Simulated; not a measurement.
# Br6P2H2, a composed functional: a self-consistent calculation at fixed positions

Program: an electronic-structure code (development build), plane waves with its own PAW datasets. The cell is a known structure type with other elements put in, at an estimated volume. It was generated, and needn't be a real material.

## Input

Lengths are in Å, energies in eV and positions fractional. Keys for the starting density, mixing and convergence are left out.

```yaml
crystal:
  lattice:
    - [6.440513, 0.0, 0.0]
    - [-3.220257, 5.577653, 0.0]
    - [0.0, 0.0, 7.296711]
  atoms:
    - { symbol: Br, position: [0.69166, 0.63432, 0.0] }
    - { symbol: Br, position: [0.05734, 0.69166, 0.5] }
    - { symbol: Br, position: [0.36568, 0.05734, 0.0] }
    - { symbol: Br, position: [0.30834, 0.36568, 0.5] }
    - { symbol: Br, position: [0.94266, 0.30834, 0.0] }
    - { symbol: Br, position: [0.63432, 0.94266, 0.5] }
    - { symbol: P, position: [0.6667, 0.3333, 0.08] }
    - { symbol: P, position: [0.3334, 0.6667, 0.58] }
    - { symbol: H, position: [0.6667, 0.3333, 0.231] }
    - { symbol: H, position: [0.3334, 0.6667, 0.731] }
kpoints:
  mp_grid: { grid: [3, 3, 3], shift: [0.0, 0.0, 0.5] }
magnetization:
  spin_polarized: false
scf:
  occupations: { method: cold, width: 0.1573 }
  lower_state_search: "off"
hamiltonian:
  pseudopotentials: { kind: paw }
  xc: { exchange: r2scan, correlation: pbe }
basis:
  ecutwfc: 500
```

## Result

- Free energy: -18295.7646 eV per cell, -1829.5765 eV per atom (its zero depends on the PAW datasets)
- Energy extrapolated to zero smearing: -18295.7543 eV per cell
- Valence electrons: 54
- k-points at the start of the run: 14
- Spin: not polarised

Electrons near each atom are the smooth valence density's integral over a sphere (radii in Å: Br 1.40, P 1.39, H 0.66). The spheres may overlap, only waves up to 11 Å⁻¹ are summed, and the values aren't ionic charges.

| Atom | Electrons |
|---|---|
| Br 1 | 6.46 |
| Br 2 | 6.46 |
| Br 3 | 6.46 |
| Br 4 | 6.46 |
| Br 5 | 6.46 |
| Br 6 | 6.46 |
| P 7 | 6.68 |
| P 8 | 6.68 |
| H 9 | 1.07 |
| H 10 | 1.07 |

Long-wave Fourier components of the smooth valence density, as its integral over the cell times exp(-iG·r), in electrons:

| h k l | d, Å | Re | Im |
|---|---|---|---|
| 0 1 0 | 5.578 | -5.39 | 0.00 |
| 1 -1 0 | 5.578 | -5.39 | 0.00 |
| 1 0 0 | 5.578 | -5.39 | 0.00 |
| 0 1 1 | 4.431 | -3.82 | -9.70 |
| 0 1 -1 | 4.431 | 3.82 | -9.70 |
| 1 -1 1 | 4.431 | -3.82 | -9.70 |
| 1 -1 -1 | 4.431 | 3.82 | -9.70 |
| 1 0 1 | 4.431 | 3.82 | 9.70 |
| 1 0 -1 | 4.431 | -3.82 | 9.70 |
| 0 0 2 | 3.648 | 24.0 | -4.54 |
| 1 -2 0 | 3.220 | -3.36 | 0.00 |
| 1 1 0 | 3.220 | -3.36 | 0.00 |
| 2 -1 0 | 3.220 | -3.36 | 0.00 |
| 0 1 2 | 3.053 | -0.85 | 1.58 |

This state isn't known to be the ground state.
